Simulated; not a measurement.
# Cu4IrAs2, revPBE: a self-consistent calculation at fixed positions

Program: an electronic-structure code (development build), plane waves with its own PAW datasets. The cell is a known structure type with other elements put in, at an estimated volume. It was generated, and needn't be a real material.

## Input

Lengths are in Å, energies in eV and positions fractional. Keys for the starting density, mixing and convergence are left out.

```yaml
crystal:
  lattice:
    - [1.980218, 3.429837, 0.0]
    - [-1.980218, 3.429837, 0.0]
    - [0.0, -2.286558, 7.631212]
  atoms:
    - { symbol: Cu, position: [0.1438, 0.1438, 0.4314] }
    - { symbol: Cu, position: [0.8562, 0.8562, 0.5686] }
    - { symbol: Cu, position: [0.4423, 0.4423, 0.3269] }
    - { symbol: Cu, position: [0.5577, 0.5577, 0.6731] }
    - { symbol: Ir, position: [0.0, 0.0, 0.0] }
    - { symbol: As, position: [0.2436, 0.2436, 0.7308] }
    - { symbol: As, position: [0.7564, 0.7564, 0.2692] }
kpoints:
  mp_grid: { grid: [5, 5, 3], shift: [0.0, 0.0, 0.0] }
magnetization:
  spin_polarized: false
scf:
  occupations: { method: fermi_dirac }
  lower_state_search: "off"
hamiltonian:
  pseudopotentials: { kind: paw }
  xc: revpbe
basis:
  ecutwfc: 420
```

## Result

- Free energy: -48176.3855 eV per cell, -6882.3408 eV per atom (its zero depends on the PAW datasets)
- Energy extrapolated to zero smearing: -48176.3063 eV per cell
- Valence electrons: 123
- k-points at the start of the run: 24
- Spin: not polarised

Electrons near each atom are the smooth valence density's integral over a sphere (radii in Å: Cu 1.40, Ir 1.40, As 1.40). The spheres may overlap, only waves up to 11 Å⁻¹ are summed, and the values aren't ionic charges.

| Atom | Electrons |
|---|---|
| Cu 1 | 19.04 |
| Cu 2 | 19.04 |
| Cu 3 | 18.99 |
| Cu 4 | 18.99 |
| Ir 5 | 15.42 |
| As 6 | 14.39 |
| As 7 | 14.39 |

Long-wave Fourier components of the smooth valence density, as its integral over the cell times exp(-iG·r), in electrons:

| h k l | d, Å | Re | Im |
|---|---|---|---|
| 0 0 1 | 7.631 | -37.5 | 0.00 |
| 0 0 2 | 3.816 | -7.41 | 0.00 |
| 1 1 -1 | 3.392 | 2.25 | 0.00 |
| 0 1 0 | 3.392 | 2.24 | 0.00 |
| 1 0 0 | 3.392 | 2.24 | 0.00 |
| 0 1 -1 | 3.285 | 5.22 | 0.00 |
| 1 1 0 | 3.285 | 5.22 | 0.00 |
| 1 0 -1 | 3.285 | 5.22 | 0.00 |
| 0 1 1 | 2.942 | 7.07 | 0.00 |
| 1 0 1 | 2.942 | 7.07 | 0.00 |
| 1 1 -2 | 2.942 | 7.07 | 0.00 |
| 0 1 -2 | 2.745 | 14.1 | 0.00 |
| 1 0 -2 | 2.745 | 14.1 | 0.00 |
| 1 1 1 | 2.745 | 14.1 | 0.00 |

This state isn't known to be the ground state.
